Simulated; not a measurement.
# Ba2B4Hg2Sb2, PBE: a self-consistent calculation at fixed positions

Program: an electronic-structure code (development build), plane waves with its own PAW datasets. The cell is a known structure type with other elements put in, then strained and with its atoms displaced. It was generated, and needn't be a real material.

## Input

Lengths are in Å, energies in eV and positions fractional. Keys for the starting density, mixing and convergence are left out.

```yaml
crystal:
  lattice:
    - [5.872379, -0.026246, -0.00571]
    - [2.964893, -6.375639, 0.040877]
    - [0.005383, 0.037699, -5.509432]
  atoms:
    - { symbol: Ba, position: [0.887597, 0.235794, 0.701207] }
    - { symbol: Ba, position: [0.133656, 0.730276, 0.237607] }
    - { symbol: B, position: [0.311629, 0.987508, 0.029175] }
    - { symbol: B, position: [0.732974, 0.954975, 0.485254] }
    - { symbol: B, position: [0.758979, 0.98105, 0.977331] }
    - { symbol: B, position: [0.251907, 0.004876, 0.492554] }
    - { symbol: Hg, position: [0.22372, 0.53538, 0.770669] }
    - { symbol: Hg, position: [0.736307, 0.471102, 0.196657] }
    - { symbol: Sb, position: [0.575536, 0.853378, 0.773579] }
    - { symbol: Sb, position: [0.438564, 0.164011, 0.240981] }
kpoints:
  mp_grid: { grid: [4, 3, 3], shift: [0.0, 0.0, 0.5] }
magnetization:
  spin_polarized: false
scf:
  occupations: { method: fermi_dirac }
  lower_state_search: "off"
hamiltonian:
  pseudopotentials: { kind: paw }
  xc: pbe
basis:
  ecutwfc: 420
```

## Result

- Free energy: -53106.2580 eV per cell, -5310.6258 eV per atom (its zero depends on the PAW datasets)
- Energy extrapolated to zero smearing: -53106.1681 eV per cell
- Valence electrons: 102
- k-points at the start of the run: 19
- Spin: not polarised

Electrons near each atom are the smooth valence density's integral over a sphere (radii in Å: Ba 1.40, B 1.15, Hg 1.40, Sb 1.40). The spheres may overlap, only waves up to 11 Å⁻¹ are summed, and the values aren't ionic charges.

| Atom | Electrons |
|---|---|
| Ba 1 | 7.59 |
| Ba 2 | 7.62 |
| B 3 | 2.96 |
| B 4 | 2.76 |
| B 5 | 2.83 |
| B 6 | 2.64 |
| Hg 7 | 18.62 |
| Hg 8 | 18.61 |
| Sb 9 | 13.73 |
| Sb 10 | 13.51 |

Long-wave Fourier components of the smooth valence density, as its integral over the cell times exp(-iG·r), in electrons:

| h k l | d, Å | Re | Im |
|---|---|---|---|
| 0 1 0 | 6.362 | -10.4 | 1.05 |
| 0 0 1 | 5.509 | 8.84 | -0.10 |
| 1 1 0 | 5.350 | -7.86 | 3.01 |
| 1 0 0 | 5.314 | -12.2 | 0.62 |
| 0 1 -1 | 4.193 | 7.63 | 1.07 |
| 0 1 1 | 4.137 | -19.2 | 3.40 |
| 1 1 -1 | 3.846 | 9.51 | 2.03 |
| 1 0 1 | 3.839 | 9.01 | 6.87 |
| 1 1 1 | 3.831 | -11.9 | -5.11 |
| 1 0 -1 | 3.810 | -15.7 | -2.21 |
| 1 2 0 | 3.453 | -18.9 | -1.95 |
| 1 -1 0 | 3.424 | -15.7 | 0.12 |
| 0 2 0 | 3.181 | 15.5 | -0.50 |
| 1 2 -1 | 2.939 | -44.8 | 2.62 |

This state isn't known to be the ground state.
